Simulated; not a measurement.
# F6BiCs, r2SCAN0: a self-consistent calculation at fixed positions

Program: an electronic-structure code (development build), plane waves with its own PAW datasets. The cell is a known structure type with other elements put in, at an estimated volume. It was generated, and needn't be a real material.

## Input

Lengths are in Å, energies in eV and positions fractional. Keys for the starting density, mixing and convergence are left out.

```yaml
crystal:
  lattice:
    - [4.109841, 2.372822, 2.840024]
    - [-4.109841, 2.372822, 2.840024]
    - [0.0, -4.745634, 2.840024]
  atoms:
    - { symbol: F, position: [0.1926, 0.9201, 0.2905] }
    - { symbol: F, position: [0.2905, 0.1926, 0.9201] }
    - { symbol: F, position: [0.9201, 0.2905, 0.1926] }
    - { symbol: F, position: [0.8074, 0.0799, 0.7095] }
    - { symbol: F, position: [0.7095, 0.8074, 0.0799] }
    - { symbol: F, position: [0.0799, 0.7095, 0.8074] }
    - { symbol: Bi, position: [0.0, 0.0, 0.0] }
    - { symbol: Cs, position: [0.5, 0.5, 0.5] }
kpoints:
  mp_grid: { grid: [2, 2, 2], shift: [0, 0, 0] }
magnetization:
  spin_polarized: false
scf:
  occupations: { method: fermi_dirac }
hamiltonian:
  pseudopotentials: { kind: paw }
  xc: r2scan0
basis:
  ecutwfc: 500
```

## Result

The hybrid ran on the mesh above. Its free energy and density were then corrected to a 4×4×4 mesh, by adding the change that an r2SCAN run showed between the two meshes.

- Free energy: -22951.9678 eV per cell, -2868.9960 eV per atom (its zero depends on the PAW datasets)
- Valence electrons: 66
- k-points at the start of the run: 4
- Spin: not polarised

Electrons near each atom are the smooth valence density's integral over a sphere (radii in Å: F 0.96, Bi 1.40, Cs 1.40). The spheres may overlap, only waves up to 11 Å⁻¹ are summed, and the values aren't ionic charges.

| Atom | Electrons |
|---|---|
| F 1 | 6.77 |
| F 2 | 6.77 |
| F 3 | 6.77 |
| F 4 | 6.77 |
| F 5 | 6.77 |
| F 6 | 6.77 |
| Bi 7 | 13.60 |
| Cs 8 | 6.67 |

Long-wave Fourier components of the smooth valence density, as its integral over the cell times exp(-iG·r), in electrons:

| h k l | d, Å | Re | Im |
|---|---|---|---|
| 0 0 1 | 5.463 | 18.3 | 0.00 |
| 0 1 0 | 5.463 | 18.3 | 0.00 |
| 1 0 0 | 5.463 | 18.3 | 0.00 |
| 1 -1 0 | 4.110 | 14.5 | 0.00 |
| 0 1 -1 | 4.110 | 14.5 | 0.00 |
| 1 0 -1 | 4.110 | 14.5 | 0.00 |
| 0 1 1 | 3.655 | 13.4 | 0.00 |
| 1 0 1 | 3.655 | 13.4 | 0.00 |
| 1 1 0 | 3.655 | 13.4 | 0.00 |
| 1 -1 1 | 3.284 | 10.6 | 0.00 |
| 1 -1 -1 | 3.284 | 10.6 | 0.00 |
| 1 1 -1 | 3.284 | 10.6 | 0.00 |
| 1 1 1 | 2.840 | -21.7 | 0.00 |
| 0 0 2 | 2.731 | -1.94 | 0.00 |

This state isn't known to be the ground state.
